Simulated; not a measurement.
# Cs2I6Pt, BLYP: a self-consistent calculation at fixed positions

Program: an electronic-structure code (development build), plane waves with its own PAW datasets. The cell is a known structure type with other elements put in, at an estimated volume, with no exact symmetry. It was generated, and needn't be a real material.

## Input

Lengths are in Å, energies in eV and positions fractional. Keys for the starting density, mixing and convergence are left out.

```yaml
crystal:
  lattice:
    - [0.0083826, 5.64754736, 5.57153067]
    - [5.52173045, -0.00341619, 5.58332946]
    - [5.53841966, 5.67603634, -0.0201054]
  atoms:
    - { symbol: Cs, position: [0.218889, 0.242551, 0.244983] }
    - { symbol: Cs, position: [0.705817, 0.776001, 0.763757] }
    - { symbol: I, position: [0.26188, 0.157024, 0.762186] }
    - { symbol: I, position: [0.73127, 0.729119, 0.285096] }
    - { symbol: I, position: [0.783343, 0.204025, 0.251777] }
    - { symbol: I, position: [0.210927, 0.735433, 0.743847] }
    - { symbol: I, position: [0.265359, 0.72143, 0.258824] }
    - { symbol: I, position: [0.71991, 0.240675, 0.783407] }
    - { symbol: Pt, position: [0.980135, 0.988736, 0.024298] }
kpoints:
  mp_grid: { grid: [3, 3, 3], shift: [0.5, 0.5, 0.0] }
magnetization:
  spin_polarized: false
scf:
  occupations: { method: fermi_dirac }
  lower_state_search: "off"
hamiltonian:
  pseudopotentials: { kind: paw }
  xc: blyp
basis:
  ecutwfc: 420
```

## Result

- Free energy: -69117.8839 eV per cell, -7679.7649 eV per atom (its zero depends on the PAW datasets)
- Energy extrapolated to zero smearing: -69117.8542 eV per cell
- Valence electrons: 138
- k-points at the start of the run: 14
- Spin: not polarised

Electrons near each atom are the smooth valence density's integral over a sphere (radii in Å: Cs 1.40, I 1.40, Pt 1.40). The spheres may overlap, only waves up to 11 Å⁻¹ are summed, and the values aren't ionic charges.

| Atom | Electrons |
|---|---|
| Cs 1 | 6.70 |
| Cs 2 | 6.71 |
| I 3 | 15.18 |
| I 4 | 15.09 |
| I 5 | 15.22 |
| I 6 | 15.08 |
| I 7 | 15.06 |
| I 8 | 15.08 |
| Pt 9 | 16.94 |

Long-wave Fourier components of the smooth valence density, as the integral over the cell of the density times exp(-iG·r), in electrons:

| h k l | d, Å | Re | Im |
|---|---|---|---|
| 0 0 1 | 6.481 | 16.0 | -2.41 |
| 0 1 0 | 6.456 | 24.7 | 3.82 |
| 1 1 1 | 6.451 | 15.5 | 0.84 |
| 1 0 0 | 6.438 | 14.9 | 1.68 |
| 1 0 1 | 5.663 | 30.7 | -3.32 |
| 1 1 0 | 5.587 | 32.2 | 0.79 |
| 0 1 1 | 5.526 | 30.0 | -0.71 |
| 0 1 -1 | 3.989 | 0.82 | -11.1 |
| 2 1 1 | 3.966 | -4.55 | 3.05 |
| 1 1 2 | 3.964 | -2.52 | -1.65 |
| 1 -1 0 | 3.946 | -3.31 | 1.46 |
| 1 0 -1 | 3.932 | -3.18 | 6.03 |
| 1 2 1 | 3.926 | 4.89 | -16.3 |
| 1 0 2 | 3.413 | 3.88 | -2.20 |

This state isn't known to be the ground state.
